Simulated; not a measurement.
# Cu4BaAs2, PBE with spin-orbit coupling: a self-consistent calculation at fixed positions

Program: an electronic-structure code (development build), plane waves with its own PAW datasets. The cell is strained, with displaced atoms. It was generated, and needn't be a real material.

## Input

Lengths are in Å, energies in eV and positions fractional. Keys for the starting density, mixing and convergence are left out.

```yaml
crystal:
  lattice:
    - [2.176935, 3.764251, 0.049108]
    - [-2.195533, 3.774988, 0.003981]
    - [0.093153, -2.45402, 8.260713]
  atoms:
    - { symbol: Cu, position: [0.179101, 0.11556, 0.426839], spin: 1, spin_axis: [0.01081, -0.28475, 0.95854] }
    - { symbol: Cu, position: [0.815423, 0.877287, 0.560838], spin: 1, spin_axis: [0.01081, -0.28475, 0.95854] }
    - { symbol: Cu, position: [0.414204, 0.454868, 0.319532], spin: 1, spin_axis: [0.01081, -0.28475, 0.95854] }
    - { symbol: Cu, position: [0.591626, 0.527244, 0.690604], spin: 1, spin_axis: [0.01081, -0.28475, 0.95854] }
    - { symbol: Ba, position: [0.993968, 0.003742, 0.004777] }
    - { symbol: As, position: [0.228845, 0.251026, 0.715502] }
    - { symbol: As, position: [0.733419, 0.751499, 0.288674] }
kpoints:
  mp_grid: { grid: [5, 5, 2], shift: [0.0, 0.5, 0.0] }
magnetization:
  noncollinear: true
  spin_orbit: true
scf:
  occupations: { method: fermi_dirac }
hamiltonian:
  pseudopotentials: { kind: paw_fr }
  xc: pbe
basis:
  ecutwfc: 420
```

## Result

- Free energy: -42170.8759 eV per cell, -6024.4108 eV per atom (its zero depends on the PAW datasets)
- Energy extrapolated to zero smearing: -42170.8548 eV per cell
- Valence electrons: 116
- k-points at the start of the run: 50
- Spin: spinor wavefunctions, with every site's spin moment under 0.01 μB

Electrons near each atom are the smooth valence density's integral over a sphere (radii in Å: Cu 1.40, Ba 1.40, As 1.40). The spheres may overlap, only waves up to 11 Å⁻¹ are summed, and the values aren't ionic charges.

| Atom | Electrons |
|---|---|
| Cu 1 | 18.61 |
| Cu 2 | 18.63 |
| Cu 3 | 18.57 |
| Cu 4 | 18.55 |
| Ba 5 | 7.37 |
| As 6 | 14.15 |
| As 7 | 14.28 |

Long-wave Fourier components of the smooth valence density, as its integral over the cell times exp(-iG·r), in electrons:

| h k l | d, Å | Re | Im |
|---|---|---|---|
| 0 0 1 | 8.276 | -45.7 | -1.00 |
| 0 0 2 | 4.138 | -17.0 | 3.37 |
| 1 0 0 | 3.745 | -8.65 | 0.94 |
| 0 1 0 | 3.741 | -2.80 | -1.33 |
| 1 1 -1 | 3.719 | 1.62 | -1.22 |
| 0 1 -1 | 3.636 | -11.1 | 1.75 |
| 1 1 0 | 3.621 | -5.46 | -1.98 |
| 1 0 -1 | 3.585 | 8.28 | -2.21 |
| 1 0 1 | 3.261 | -2.75 | 1.17 |
| 0 1 1 | 3.219 | 1.28 | -2.25 |
| 1 1 -2 | 3.202 | -4.15 | 4.00 |
| 0 1 -2 | 3.029 | 26.6 | 2.10 |
| 1 1 1 | 3.023 | 16.2 | 0.25 |
| 1 0 -2 | 2.969 | 5.99 | 2.53 |

This state isn't known to be the ground state.
